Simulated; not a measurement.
# Pb6Y2, HSE06: a self-consistent calculation at fixed positions

Program: an electronic-structure code (development build), plane waves with its own PAW datasets. The cell is strained, with displaced atoms. It was generated, and needn't be a real material.

## Input

Lengths are in Å, energies in eV and positions fractional. Keys for the starting density, mixing and convergence are left out.

```yaml
crystal:
  lattice:
    - [4.850977, -0.029071, -4.760108]
    - [-0.030196, 4.783335, -0.001125]
    - [4.935297, -0.031321, 4.844427]
  atoms:
    - { symbol: Pb, position: [0.255111, 0.447106, 0.693362] }
    - { symbol: Pb, position: [0.765595, 0.50975, 0.194834] }
    - { symbol: Pb, position: [0.983252, 0.005534, 0.475562] }
    - { symbol: Pb, position: [0.541593, 0.93754, 0.040165] }
    - { symbol: Pb, position: [0.205169, 0.530156, 0.234826] }
    - { symbol: Pb, position: [0.728684, 0.563606, 0.723861] }
    - { symbol: "Y", position: [0.995006, 0.068893, 0.038947] }
    - { symbol: "Y", position: [0.503094, 0.020415, 0.48639] }
kpoints:
  mp_grid: { grid: [2, 2, 2], shift: [0, 0, 0] }
magnetization:
  spin_polarized: false
scf:
  occupations: { method: fermi_dirac }
hamiltonian:
  pseudopotentials: { kind: paw }
  xc: hse06
basis:
  ecutwfc: 420
```

## Result

The hybrid ran on the mesh above. Its free energy and density were then corrected to a 3×4×3 mesh, by adding the change that a PBE run showed between the two meshes.

- Free energy: -79162.8594 eV per cell, -9895.3574 eV per atom (its zero depends on the PAW datasets)
- Valence electrons: 106
- k-points at the start of the run: 8
- Spin: not polarised

Electrons near each atom are the smooth valence density's integral over a sphere (radii in Å: Pb 1.40, Y 1.40). The spheres may overlap, only waves up to 11 Å⁻¹ are summed, and the values aren't ionic charges.

| Atom | Electrons |
|---|---|
| Pb 1 | 12.07 |
| Pb 2 | 12.25 |
| Pb 3 | 12.13 |
| Pb 4 | 12.16 |
| Pb 5 | 12.14 |
| Pb 6 | 12.07 |
| Y 7 | 8.91 |
| Y 8 | 8.80 |

Long-wave Fourier components of the smooth valence density, as its integral over the cell times exp(-iG·r), in electrons:

| h k l | d, Å | Re | Im |
|---|---|---|---|
| 0 0 1 | 6.914 | -1.41 | -8.09 |
| 1 0 0 | 6.795 | 2.90 | 5.21 |
| 1 0 1 | 4.892 | -3.90 | 0.30 |
| 1 0 -1 | 4.802 | -4.51 | 12.2 |
| 0 1 0 | 4.783 | -5.72 | 2.71 |
| 0 1 -1 | 3.950 | -2.84 | 7.34 |
| 1 -1 0 | 3.927 | 4.73 | 9.09 |
| 0 1 1 | 3.917 | 0.46 | -1.83 |
| 1 1 0 | 3.896 | -7.99 | -2.22 |
| 0 0 2 | 3.457 | -2.86 | -18.9 |
| 1 -1 1 | 3.442 | -4.79 | 14.2 |
| 1 1 1 | 3.399 | -4.47 | -10.8 |
| 2 0 0 | 3.397 | -4.72 | -6.80 |
| 1 1 -1 | 3.389 | -5.01 | -5.69 |

This state isn't known to be the ground state.
